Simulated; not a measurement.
# CsF6Bi, BLYP with spin-orbit coupling: a self-consistent calculation at fixed positions

Program: an electronic-structure code (development build), plane waves with its own PAW datasets. The cell is strained, with displaced atoms. It was generated, and needn't be a real material.

## Input

Lengths are in Å, energies in eV and positions fractional. Keys for the starting density, mixing and convergence are left out.

```yaml
crystal:
  lattice:
    - [3.944807, 2.381595, 2.581457]
    - [-4.020491, 2.264479, 2.787472]
    - [-0.139267, -4.540872, 2.597136]
  atoms:
    - { symbol: Cs, position: [0.502363, 0.499349, 0.490349] }
    - { symbol: F, position: [0.717941, 0.779765, 0.104148] }
    - { symbol: F, position: [0.099312, 0.709482, 0.778895] }
    - { symbol: F, position: [0.783275, 0.093251, 0.710235] }
    - { symbol: F, position: [0.272466, 0.209197, 0.897195] }
    - { symbol: F, position: [0.895234, 0.280468, 0.214112] }
    - { symbol: F, position: [0.211048, 0.893909, 0.282624] }
    - { symbol: Bi, position: [0.001577, 0.999681, 0.992994] }
kpoints:
  mp_grid: { grid: [4, 4, 4], shift: [0.5, 0.0, 0.5] }
magnetization:
  noncollinear: true
  spin_orbit: true
scf:
  occupations: { method: gaussian, width: 0.2779 }
hamiltonian:
  pseudopotentials: { kind: paw_fr }
  xc: blyp
basis:
  ecutwfc: 420
```

## Result

- Free energy: -23025.6910 eV per cell, -2878.2114 eV per atom (its zero depends on the PAW datasets)
- Energy extrapolated to zero smearing: -23025.6910 eV per cell
- Valence electrons: 66
- k-points at the start of the run: 32
- Spin: spinor wavefunctions, with every site's spin moment under 0.01 μB

Electrons near each atom are the smooth valence density's integral over a sphere (radii in Å: Cs 1.40, F 0.96, Bi 1.40). The spheres may overlap, only waves up to 11 Å⁻¹ are summed, and the values aren't ionic charges.

| Atom | Electrons |
|---|---|
| Cs 1 | 6.68 |
| F 2 | 6.70 |
| F 3 | 6.70 |
| F 4 | 6.77 |
| F 5 | 6.76 |
| F 6 | 6.70 |
| F 7 | 6.75 |
| Bi 8 | 13.84 |

Long-wave Fourier components of the smooth valence density, as the integral over the cell of the density times exp(-iG·r), in electrons:

| h k l | d, Å | Re | Im |
|---|---|---|---|
| 0 1 0 | 5.323 | 15.9 | 0.47 |
| 1 0 0 | 5.161 | 16.5 | 0.17 |
| 0 0 1 | 5.127 | 15.4 | 0.06 |
| 1 0 -1 | 4.018 | 11.2 | -1.19 |
| 1 -1 0 | 3.977 | 11.5 | -0.01 |
| 0 1 -1 | 3.913 | 11.0 | -0.88 |
| 0 1 1 | 3.506 | 14.6 | 0.60 |
| 1 1 0 | 3.482 | 14.6 | -0.12 |
| 1 0 1 | 3.347 | 14.6 | 0.48 |
| 1 -1 -1 | 3.233 | 12.7 | -0.36 |
| 1 1 -1 | 3.181 | 11.8 | -0.36 |
| 1 -1 1 | 3.059 | 11.8 | 0.07 |
| 0 2 0 | 2.662 | -6.11 | -0.91 |
| 1 1 1 | 2.652 | -19.6 | -1.58 |

This state isn't known to be the ground state.
